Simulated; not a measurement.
# TbS2Rb, r2SCAN: a self-consistent calculation at fixed positions

Program: an electronic-structure code (development build), plane waves with its own PAW datasets. The cell is a known structure type with other elements put in, then strained and with its atoms displaced. It was generated, and needn't be a real material.

## Input

Lengths are in Å, energies in eV and positions fractional. Keys for the starting density, mixing and convergence are left out.

```yaml
crystal:
  lattice:
    - [2.049305, -3.575499, -0.026924]
    - [-2.085652, 1.227415, 7.482164]
    - [-2.051588, -3.576817, -0.007367]
  atoms:
    - { symbol: Tb, position: [0.945669, 0.490744, 0.557916], spin: 6.0 }
    - { symbol: S, position: [0.523718, 0.678535, 0.758155] }
    - { symbol: S, position: [0.612111, 0.319413, 0.205549] }
    - { symbol: Rb, position: [0.946089, 0.00681, 0.07927] }
kpoints:
  mp_grid: { grid: [5, 3, 5], shift: [0.5, 0.5, 0.0] }
magnetization:
  spin_polarized: true
scf:
  occupations: { method: cold, width: 0.0325 }
hamiltonian:
  pseudopotentials: { kind: paw }
  xc: r2scan
basis:
  ecutwfc: 500
```

## Result

- Free energy: -15054.3001 eV per cell, -3763.5750 eV per atom (its zero depends on the PAW datasets)
- Energy extrapolated to zero smearing: -15054.3001 eV per cell
- Valence electrons: 40
- k-points at the start of the run: 38
- Spin: collinear
- Total spin moment of the cell: about 6.0 μB

Electrons near each atom are the smooth valence density's integral over a sphere (radii in Å: Tb 1.40, S 1.32, Rb 1.40). The spheres may overlap, only waves up to 11 Å⁻¹ are summed, and the values aren't ionic charges. The spin moments are the program's own, from other spheres that don't overlap.

| Atom | Electrons | Spin moment, μB |
|---|---|---|
| Tb 1 | 16.86 | 5.90 |
| S 2 | 5.47 | -0.01 |
| S 3 | 5.51 | -0.01 |
| Rb 4 | 7.49 | 0.00 |

Long-wave Fourier components of the smooth valence density, as its integral over the cell times exp(-iG·r), in electrons:

| h k l | d, Å | Re | Im |
|---|---|---|---|
| 0 1 0 | 7.466 | -14.1 | -1.33 |
| 0 2 0 | 3.733 | 13.7 | 1.04 |
| 1 0 1 | 3.526 | -7.13 | -0.75 |
| 1 -1 0 | 3.519 | -6.59 | -2.24 |
| 0 0 1 | 3.513 | -6.41 | 2.30 |
| 1 -1 1 | 3.416 | 11.4 | 0.41 |
| 0 1 1 | 3.395 | 9.81 | -7.07 |
| 1 0 0 | 3.377 | 10.6 | 8.46 |
| 1 -2 0 | 3.020 | 19.2 | 2.35 |
| 1 1 1 | 3.001 | 20.1 | -1.84 |
| 0 1 -1 | 2.999 | 18.7 | 6.05 |
| 1 -2 1 | 2.808 | -3.87 | 0.13 |
| 0 2 1 | 2.791 | -4.32 | 1.02 |
| 1 1 0 | 2.768 | -3.63 | -4.43 |

This state isn't known to be the ground state. An open f shell has many self-consistent states, and a run often ends in a higher one.
